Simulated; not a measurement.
# Pt5RhEu2P2, a composed functional: a self-consistent calculation at fixed positions

Program: an electronic-structure code (development build), plane waves with its own PAW datasets. The cell is a crystal's, with a point defect. It was generated, and needn't be a real material.

## Input

Lengths are in Å, energies in eV and positions fractional. Keys for the starting density, mixing and convergence are left out.

```yaml
crystal:
  lattice:
    - [5.667582, 0.215036, -0.025919]
    - [0.215036, 5.773085, 0.105503]
    - [-0.024459, 0.099558, 5.311696]
  atoms:
    - { symbol: Pt, position: [0.934737, 0.511797, 0.164962] }
    - { symbol: Pt, position: [0.518632, 0.046452, 0.861723] }
    - { symbol: Pt, position: [0.209529, 0.206417, 0.519716] }
    - { symbol: Pt, position: [0.236974, 0.749533, 0.522434] }
    - { symbol: Pt, position: [0.772923, 0.79251, 0.518223] }
    - { symbol: Rh, position: [0.714409, 0.226541, 0.47541] }
    - { symbol: Eu, position: [0.026777, 0.996772, 0.000515] }
    - { symbol: Eu, position: [0.523156, 0.52651, 0.956744] }
    - { symbol: P, position: [0.019803, 0.4691, 0.722475] }
    - { symbol: P, position: [0.497754, 0.947667, 0.243611] }
kpoints:
  mp_grid: { grid: [3, 3, 4], shift: [0.0, 0.0, 0.5] }
magnetization:
  spin_polarized: false
scf:
  occupations: { method: fermi_dirac }
  lower_state_search: "off"
hamiltonian:
  pseudopotentials: { kind: paw }
  xc: { exchange: { pbe: 0.18, rpw86: 0.82 }, correlation: lyp }
basis:
  ecutwfc: 420
```

## Result

- Free energy: -88447.9433 eV per cell, -8844.7943 eV per atom (its zero depends on the PAW datasets)
- Energy extrapolated to zero smearing: -88447.5706 eV per cell
- Valence electrons: 151
- k-points at the start of the run: 18
- Spin: not polarised

Electrons near each atom are the smooth valence density's integral over a sphere (radii in Å: Pt 1.40, Rh 1.40, Eu 1.40, P 1.39). The spheres may overlap, only waves up to 11 Å⁻¹ are summed, and the values aren't ionic charges.

| Atom | Electrons |
|---|---|
| Pt 1 | 17.23 |
| Pt 2 | 17.52 |
| Pt 3 | 17.35 |
| Pt 4 | 17.23 |
| Pt 5 | 17.37 |
| Rh 6 | 16.45 |
| Eu 7 | 14.87 |
| Eu 8 | 14.95 |
| P 9 | 5.45 |
| P 10 | 5.68 |

Long-wave Fourier components of the smooth valence density, as its integral over the cell times exp(-iG·r), in electrons:

| h k l | d, Å | Re | Im |
|---|---|---|---|
| 0 1 0 | 5.758 | 9.89 | 0.64 |
| 1 0 0 | 5.655 | 2.85 | 6.53 |
| 0 0 1 | 5.309 | -15.4 | 5.61 |
| 1 1 0 | 4.196 | -5.88 | -1.33 |
| 0 1 1 | 3.978 | -5.29 | 13.0 |
| 1 0 -1 | 3.893 | -13.0 | 20.8 |
| 1 -1 0 | 3.891 | -6.21 | -9.35 |
| 1 0 1 | 3.849 | 1.17 | -13.1 |
| 0 1 -1 | 3.832 | -7.05 | -13.4 |
| 1 1 1 | 3.323 | -0.09 | -6.19 |
| 1 1 -1 | 3.262 | 11.6 | -8.90 |
| 1 -1 -1 | 3.189 | 10.4 | -11.1 |
| 1 -1 1 | 3.090 | 3.69 | 0.37 |
| 0 2 0 | 2.879 | 1.57 | -11.5 |

A later search on this cell and these settings reached a state 1.1 meV per atom lower, so the state above isn't the ground state.
